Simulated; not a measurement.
# Na3Br3O3Mo, PBE: a self-consistent calculation at fixed positions

Program: an electronic-structure code (development build), plane waves with its own PAW datasets. The cell is a known structure type with other elements put in, then strained and with its atoms displaced. It was generated, and needn't be a real material.

## Input

Lengths are in Å, energies in eV and positions fractional. Keys for the starting density, mixing and convergence are left out.

```yaml
crystal:
  lattice:
    - [-0.137537, -3.734957, 5.243386]
    - [3.110085, -1.767126, -5.163998]
    - [6.82577, 0.23981, -0.006964]
  atoms:
    - { symbol: Na, position: [0.221257, 0.431166, 0.28445] }
    - { symbol: Br, position: [0.820251, 0.932449, 0.66166] }
    - { symbol: Br, position: [0.317064, 0.166993, 0.683094] }
    - { symbol: Br, position: [0.117642, 0.435915, 0.67927] }
    - { symbol: O, position: [0.222906, 0.13511, 0.172334] }
    - { symbol: O, position: [0.642729, 0.950826, 0.180205] }
    - { symbol: O, position: [0.920113, 0.609992, 0.121377] }
    - { symbol: Mo, position: [0.919909, 0.935461, 0.045185] }
    - { symbol: Na, position: [0.727026, 0.471024, 0.81018] }
    - { symbol: Na, position: [0.478798, 0.00816, 0.480836] }
kpoints:
  mp_grid: { grid: [4, 4, 3], shift: [0.0, 0.5, 0.5] }
magnetization:
  spin_polarized: false
scf:
  occupations: { method: fermi_dirac }
  lower_state_search: "off"
hamiltonian:
  pseudopotentials: { kind: paw }
  xc: pbe
basis:
  ecutwfc: 420
```

## Result

- Free energy: -19468.5692 eV per cell, -1946.8569 eV per atom (its zero depends on the PAW datasets)
- Energy extrapolated to zero smearing: -19468.5501 eV per cell
- Valence electrons: 80
- k-points at the start of the run: 24
- Spin: not polarised

Electrons near each atom are the smooth valence density's integral over a sphere (radii in Å: Na 1.40, Br 1.40, O 0.95, Mo 1.40). The spheres may overlap, only waves up to 11 Å⁻¹ are summed, and the values aren't ionic charges.

| Atom | Electrons |
|---|---|
| Na 1 | 8.34 |
| Br 2 | 6.30 |
| Br 3 | 6.28 |
| Br 4 | 6.32 |
| O 5 | 5.44 |
| O 6 | 5.44 |
| O 7 | 5.58 |
| Mo 8 | 12.66 |
| Na 9 | 8.52 |
| Na 10 | 8.40 |

Long-wave Fourier components of the smooth valence density, as its integral over the cell times exp(-iG·r), in electrons:

| h k l | d, Å | Re | Im |
|---|---|---|---|
| 0 0 1 | 5.734 | 5.74 | -3.65 |
| 1 0 0 | 5.294 | 8.39 | 2.16 |
| 1 -1 0 | 5.188 | 10.3 | 0.41 |
| 0 1 1 | 5.161 | 3.57 | 0.57 |
| 1 -1 -1 | 4.763 | 4.52 | -5.74 |
| 1 0 1 | 4.577 | 7.08 | 10.3 |
| 0 1 0 | 4.519 | 9.54 | -3.98 |
| 1 0 -1 | 3.441 | 23.2 | 12.7 |
| 0 1 2 | 3.392 | 21.6 | -4.65 |
| 1 -1 1 | 3.314 | 22.1 | -7.33 |
| 2 -1 0 | 3.216 | 20.1 | -0.54 |
| 1 -2 -1 | 3.137 | 15.1 | 2.30 |
| 1 1 1 | 3.126 | 18.6 | 9.93 |
| 1 -1 -2 | 2.990 | -5.42 | 3.54 |

This state isn't known to be the ground state.
